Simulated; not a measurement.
# Rh2Al2, PBE with spin-orbit coupling: a self-consistent calculation at fixed positions

Program: an electronic-structure code (development build), plane waves with its own PAW datasets. The cell is a crystal's, with a point defect. It was generated, and needn't be a real material.

## Input

Lengths are in Å, energies in eV and positions fractional. Keys for the starting density, mixing and convergence are left out.

```yaml
crystal:
  lattice:
    - [-0.040788, 3.019148, 2.996827]
    - [3.001261, -0.020764, 2.976803]
    - [3.011425, 3.00929, -0.030929]
  atoms:
    - { symbol: Rh, position: [0.518791, 0.50324, 0.498858], spin: 1, spin_axis: [0.70734, 0.70684, -0.00726] }
    - { symbol: Al, position: [0.202982, 0.265833, 0.261276] }
    - { symbol: Al, position: [0.716844, 0.752434, 0.722669] }
    - { symbol: Rh, position: [0.005016, 0.964879, 0.011708], spin: 1, spin_axis: [0.70734, 0.70684, -0.00726] }
kpoints:
  mp_grid: { grid: [5, 5, 5], shift: [0.5, 0.0, 0.5] }
magnetization:
  noncollinear: true
  spin_orbit: true
scf:
  occupations: { method: fermi_dirac }
hamiltonian:
  pseudopotentials: { kind: paw_fr }
  xc: pbe
basis:
  ecutwfc: 420
```

## Result

- Free energy: -13888.1902 eV per cell, -3472.0476 eV per atom (its zero depends on the PAW datasets)
- Energy extrapolated to zero smearing: -13888.1726 eV per cell
- Valence electrons: 40
- k-points at the start of the run: 125
- Spin: spinor wavefunctions, with every site's spin moment under 0.01 μB

Electrons near each atom are the smooth valence density's integral over a sphere (radii in Å: Rh 1.40, Al 1.40). The spheres may overlap, only waves up to 11 Å⁻¹ are summed, and the values aren't ionic charges.

| Atom | Electrons |
|---|---|
| Rh 1 | 16.53 |
| Al 2 | 2.55 |
| Al 3 | 2.60 |
| Rh 4 | 16.51 |

Long-wave Fourier components of the smooth valence density, as its integral over the cell times exp(-iG·r), in electrons:

| h k l | d, Å | Re | Im |
|---|---|---|---|
| 1 0 0 | 3.512 | 0.16 | 1.08 |
| 0 0 1 | 3.497 | -0.26 | -0.99 |
| 0 1 0 | 3.481 | -0.38 | 2.91 |
| 1 1 1 | 3.449 | 0.24 | 3.03 |
| 0 1 1 | 3.026 | 20.5 | 1.47 |
| 1 0 1 | 3.025 | 20.5 | -2.78 |
| 1 1 0 | 3.002 | 20.2 | 0.29 |
| 1 -1 0 | 2.150 | 14.3 | -2.59 |
| 1 0 -1 | 2.150 | 14.5 | -0.63 |
| 0 1 -1 | 2.135 | 14.1 | 1.92 |
| 1 1 2 | 2.128 | 14.3 | -0.64 |
| 2 1 1 | 2.127 | 14.1 | -1.25 |
| 1 2 1 | 2.113 | 13.7 | 1.25 |
| 1 -1 -1 | 1.837 | -0.02 | -0.44 |

This state isn't known to be the ground state.
